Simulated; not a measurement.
# Sr2Se2O6, r2SCAN: a self-consistent calculation at fixed positions

Program: an electronic-structure code (development build), plane waves with its own PAW datasets. The cell matches entry 2213989 of the Crystallography Open Database, at 0.991 times its volume per atom.

## Input

Lengths are in Å, energies in eV and positions fractional. Keys for the starting density, mixing and convergence are left out.

```yaml
crystal:
  lattice:
    - [6.550541, 0.0, 0.0]
    - [0.0, 5.458518, 0.0]
    - [-1.32965, 0.0, 4.237981]
  atoms:
    - { symbol: Sr, position: [0.7016, 0.25, 0.3473] }
    - { symbol: Sr, position: [0.2984, 0.75, 0.6527] }
    - { symbol: Se, position: [0.1566, 0.25, 0.0639] }
    - { symbol: Se, position: [0.8434, 0.75, 0.9361] }
    - { symbol: O, position: [0.1081, 0.25, 0.6735] }
    - { symbol: O, position: [0.8919, 0.75, 0.3265] }
    - { symbol: O, position: [0.3287, 0.4855, 0.1743] }
    - { symbol: O, position: [0.6713, 0.9855, 0.8257] }
    - { symbol: O, position: [0.6713, 0.5145, 0.8257] }
    - { symbol: O, position: [0.3287, 0.0145, 0.1743] }
kpoints:
  mp_grid: { grid: [3, 4, 4], shift: [0.5, 0.0, 0.0] }
magnetization:
  spin_polarized: false
scf:
  occupations: { method: fermi_dirac, width: 0.0256 }
  lower_state_search: "off"
hamiltonian:
  pseudopotentials: { kind: paw }
  xc: r2scan
basis:
  ecutwfc: 500
```

## Result

- Free energy: -21482.8455 eV per cell, -2148.2846 eV per atom (its zero depends on the PAW datasets)
- Energy extrapolated to zero smearing: -21482.8455 eV per cell
- Valence electrons: 88
- k-points at the start of the run: 21
- Spin: not polarised

Electrons near each atom are the smooth valence density's integral over a sphere (radii in Å: Sr 1.40, Se 1.40, O 0.95). The spheres may overlap, only waves up to 11 Å⁻¹ are summed, and the values aren't ionic charges.

| Atom | Electrons |
|---|---|
| Sr 1 | 7.98 |
| Sr 2 | 7.98 |
| Se 3 | 17.14 |
| Se 4 | 17.14 |
| O 5 | 5.82 |
| O 6 | 5.82 |
| O 7 | 5.82 |
| O 8 | 5.82 |
| O 9 | 5.82 |
| O 10 | 5.82 |

Long-wave Fourier components of the smooth valence density, as its integral over the cell times exp(-iG·r), in electrons:

| h k l | d, Å | Re | Im |
|---|---|---|---|
| 1 0 0 | 6.250 | 9.02 | 0.00 |
| 0 0 1 | 4.238 | 20.6 | 0.00 |
| 1 0 -1 | 4.128 | 15.5 | 0.00 |
| 1 1 0 | 4.111 | -16.9 | 0.00 |
| 1 -1 0 | 4.111 | 16.9 | 0.00 |
| 0 1 1 | 3.348 | -10.5 | 0.00 |
| 0 1 -1 | 3.348 | 10.5 | 0.00 |
| 1 1 -1 | 3.293 | -25.5 | 0.00 |
| 1 -1 -1 | 3.293 | 25.5 | 0.00 |
| 2 0 0 | 3.125 | -24.4 | 0.00 |
| 1 0 1 | 3.103 | -3.49 | 0.00 |
| 2 0 -1 | 2.977 | -17.5 | 0.00 |
| 0 2 0 | 2.729 | -20.1 | 0.00 |
| 2 1 0 | 2.712 | -30.0 | 0.00 |

This state isn't known to be the ground state.
